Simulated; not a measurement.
# Pd3IS, r2SCAN: a self-consistent calculation at fixed positions

Program: an electronic-structure code (development build), plane waves with its own PAW datasets. The cell is a known structure type with other elements put in, at an estimated volume. It was generated, and needn't be a real material.

## Input

Lengths are in Å, energies in eV and positions fractional. Keys for the starting density, mixing and convergence are left out.

```yaml
crystal:
  lattice:
    - [4.67341268, 0.0, 0.0]
    - [0.0, 4.67341268, 0.0]
    - [0.0, 0.0, 4.67341268]
  atoms:
    - { symbol: Pd, position: [0.515, 0.399, 0.016] }
    - { symbol: Pd, position: [0.016, 0.515, 0.399] }
    - { symbol: Pd, position: [0.399, 0.016, 0.515] }
    - { symbol: I, position: [0.0, 0.0, 0.0] }
    - { symbol: S, position: [0.536, 0.536, 0.536] }
kpoints:
  mp_grid: { grid: [4, 4, 4], shift: [0.0, 0.0, 0.0] }
magnetization:
  spin_polarized: false
scf:
  occupations: { method: fermi_dirac, width: 0.0881 }
  lower_state_search: "off"
hamiltonian:
  pseudopotentials: { kind: paw }
  xc: r2scan
basis:
  ecutwfc: 500
```

## Result

- Free energy: -29391.2152 eV per cell, -5878.2430 eV per atom (its zero depends on the PAW datasets)
- Energy extrapolated to zero smearing: -29391.1529 eV per cell
- Valence electrons: 77
- k-points at the start of the run: 14
- Spin: not polarised

Electrons near each atom are the smooth valence density's integral over a sphere (radii in Å: Pd 1.40, I 1.40, S 1.32). The spheres may overlap, only waves up to 11 Å⁻¹ are summed, and the values aren't ionic charges.

| Atom | Electrons |
|---|---|
| Pd 1 | 17.24 |
| Pd 2 | 17.24 |
| Pd 3 | 17.24 |
| I 4 | 15.01 |
| S 5 | 5.60 |

Long-wave Fourier components of the smooth valence density, as its integral over the cell times exp(-iG·r), in electrons:

| h k l | d, Å | Re | Im |
|---|---|---|---|
| 0 0 1 | 4.673 | -2.72 | -7.94 |
| 0 1 0 | 4.673 | -2.72 | -7.94 |
| 1 0 0 | 4.673 | -2.72 | -7.94 |
| 0 1 1 | 3.305 | 1.20 | 1.16 |
| 0 1 -1 | 3.305 | 1.36 | -16.7 |
| 1 0 1 | 3.305 | 1.20 | 1.16 |
| 1 0 -1 | 3.305 | 1.36 | 16.7 |
| 1 1 0 | 3.305 | 1.20 | 1.16 |
| 1 -1 0 | 3.305 | 1.36 | -16.7 |
| 1 1 1 | 2.698 | 36.4 | 15.0 |
| 1 1 -1 | 2.698 | 31.5 | 5.25 |
| 1 -1 1 | 2.698 | 31.5 | 5.25 |
| 1 -1 -1 | 2.698 | 31.5 | -5.25 |
| 0 0 2 | 2.337 | 29.9 | 4.57 |

This state isn't known to be the ground state.
